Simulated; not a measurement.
# BaAg2S2, PBE: a self-consistent calculation at fixed positions

Program: an electronic-structure code (development build), plane waves with its own PAW datasets. The cell matches entry 1509711 of the Crystallography Open Database, at 0.983 times its volume per atom.

## Input

Lengths are in Å, energies in eV and positions fractional. Keys for the starting density, mixing and convergence are left out.

```yaml
crystal:
  lattice:
    - [4.360486, 0.0, 0.0]
    - [-2.180243, 3.776294, 0.0]
    - [0.0, 0.0, 7.152151]
  atoms:
    - { symbol: Ba, position: [0.0, 0.0, 0.0] }
    - { symbol: Ag, position: [0.3333, 0.6667, 0.6225] }
    - { symbol: Ag, position: [0.6667, 0.3333, 0.3775] }
    - { symbol: S, position: [0.3333, 0.6667, 0.2529] }
    - { symbol: S, position: [0.6667, 0.3333, 0.7471] }
kpoints:
  mp_grid: { grid: [5, 5, 3], shift: [0.0, 0.0, 0.5] }
magnetization:
  spin_polarized: false
scf:
  occupations: { method: fermi_dirac, width: 0.118 }
  lower_state_search: "off"
hamiltonian:
  pseudopotentials: { kind: paw }
  xc: pbe
basis:
  ecutwfc: 420
```

## Result

- Free energy: -22939.2081 eV per cell, -4587.8416 eV per atom (its zero depends on the PAW datasets)
- Energy extrapolated to zero smearing: -22939.2078 eV per cell
- Valence electrons: 60
- k-points at the start of the run: 24
- Spin: not polarised

Electrons near each atom are the smooth valence density's integral over a sphere (radii in Å: Ba 1.40, Ag 1.40, S 1.32). The spheres may overlap, only waves up to 11 Å⁻¹ are summed, and the values aren't ionic charges.

| Atom | Electrons |
|---|---|
| Ba 1 | 7.40 |
| Ag 2 | 18.00 |
| Ag 3 | 18.00 |
| S 4 | 5.34 |
| S 5 | 5.34 |

Long-wave Fourier components of the smooth valence density, as its integral over the cell times exp(-iG·r), in electrons:

| h k l | d, Å | Re | Im |
|---|---|---|---|
| 0 0 1 | 7.152 | -17.4 | 0.00 |
| 1 0 0 | 3.776 | -13.3 | 0.00 |
| 0 1 0 | 3.776 | -13.3 | 0.00 |
| 1 -1 0 | 3.776 | -13.3 | 0.00 |
| 0 0 2 | 3.576 | -1.47 | 0.00 |
| 0 1 1 | 3.339 | 2.94 | 0.00 |
| 0 1 -1 | 3.339 | 24.8 | 0.00 |
| 1 0 1 | 3.339 | 24.8 | 0.00 |
| 1 0 -1 | 3.339 | 2.94 | 0.00 |
| 1 -1 1 | 3.339 | 2.96 | 0.00 |
| 1 -1 -1 | 3.339 | 24.8 | 0.00 |
| 1 0 2 | 2.597 | -15.3 | 0.00 |
| 1 0 -2 | 2.597 | 23.6 | 0.00 |
| 0 1 2 | 2.597 | 23.6 | 0.00 |

This state isn't known to be the ground state.
